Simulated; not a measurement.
# Cs2WNiO6, PBE0: a self-consistent calculation at fixed positions

Program: an electronic-structure code (development build), plane waves with its own PAW datasets. The cell is a known structure type with other elements put in, at an estimated volume. It was generated, and needn't be a real material.

## Input

Lengths are in Å, energies in eV and positions fractional. Keys for the starting density, mixing and convergence are left out.

```yaml
crystal:
  lattice:
    - [0.0, 4.169987, 4.169987]
    - [4.169987, 0.0, 4.169987]
    - [4.169987, 4.169987, 0.0]
  atoms:
    - { symbol: Cs, position: [0.25, 0.25, 0.25] }
    - { symbol: Cs, position: [0.75, 0.75, 0.75] }
    - { symbol: W, position: [0.0, 0.0, 0.0] }
    - { symbol: Ni, position: [0.5, 0.5, 0.5] }
    - { symbol: O, position: [0.753, 0.247, 0.247] }
    - { symbol: O, position: [0.247, 0.753, 0.247] }
    - { symbol: O, position: [0.247, 0.753, 0.753] }
    - { symbol: O, position: [0.753, 0.247, 0.753] }
    - { symbol: O, position: [0.247, 0.247, 0.753] }
    - { symbol: O, position: [0.753, 0.753, 0.247] }
kpoints:
  mp_grid: { grid: [2, 2, 2], shift: [0, 0, 0] }
magnetization:
  spin_polarized: false
scf:
  occupations: { method: methfessel_paxton, width: 0.0141 }
hamiltonian:
  pseudopotentials: { kind: paw }
  xc: pbe0
basis:
  ecutwfc: 420
```

## Result

The hybrid ran on the mesh above. Its free energy and density were then corrected to a 4×4×4 mesh, by adding the change that a PBE run showed between the two meshes.

- Free energy: -30967.8318 eV per cell, -3096.7832 eV per atom (its zero depends on the PAW datasets)
- Valence electrons: 86
- k-points at the start of the run: 3
- Spin: not polarised

Electrons near each atom are the smooth valence density's integral over a sphere (radii in Å: Cs 1.40, W 1.40, Ni 1.38, O 0.95). The spheres may overlap, only waves up to 11 Å⁻¹ are summed, and the values aren't ionic charges.

| Atom | Electrons |
|---|---|
| Cs 1 | 6.76 |
| Cs 2 | 6.76 |
| W 3 | 12.25 |
| Ni 4 | 17.22 |
| O 5 | 5.58 |
| O 6 | 5.58 |
| O 7 | 5.58 |
| O 8 | 5.58 |
| O 9 | 5.58 |
| O 10 | 5.58 |

Long-wave Fourier components of the smooth valence density, as its integral over the cell times exp(-iG·r), in electrons:

| h k l | d, Å | Re | Im |
|---|---|---|---|
| 0 0 1 | 4.815 | -4.81 | 0.00 |
| 0 1 0 | 4.815 | -4.81 | 0.00 |
| 1 0 0 | 4.815 | -4.81 | 0.00 |
| 1 1 1 | 4.815 | -4.81 | 0.00 |
| 0 1 1 | 4.170 | 24.7 | 0.00 |
| 1 0 1 | 4.170 | 24.7 | 0.00 |
| 1 1 0 | 4.170 | 24.7 | 0.00 |
| 1 2 1 | 2.949 | 16.9 | 0.00 |
| 2 1 1 | 2.949 | 16.9 | 0.00 |
| 0 1 -1 | 2.949 | 16.9 | 0.00 |
| 1 0 -1 | 2.949 | 16.9 | 0.00 |
| 1 1 2 | 2.949 | 16.9 | 0.00 |
| 1 -1 0 | 2.949 | 16.9 | 0.00 |
| 0 1 2 | 2.515 | -6.72 | 0.00 |

This state isn't known to be the ground state.
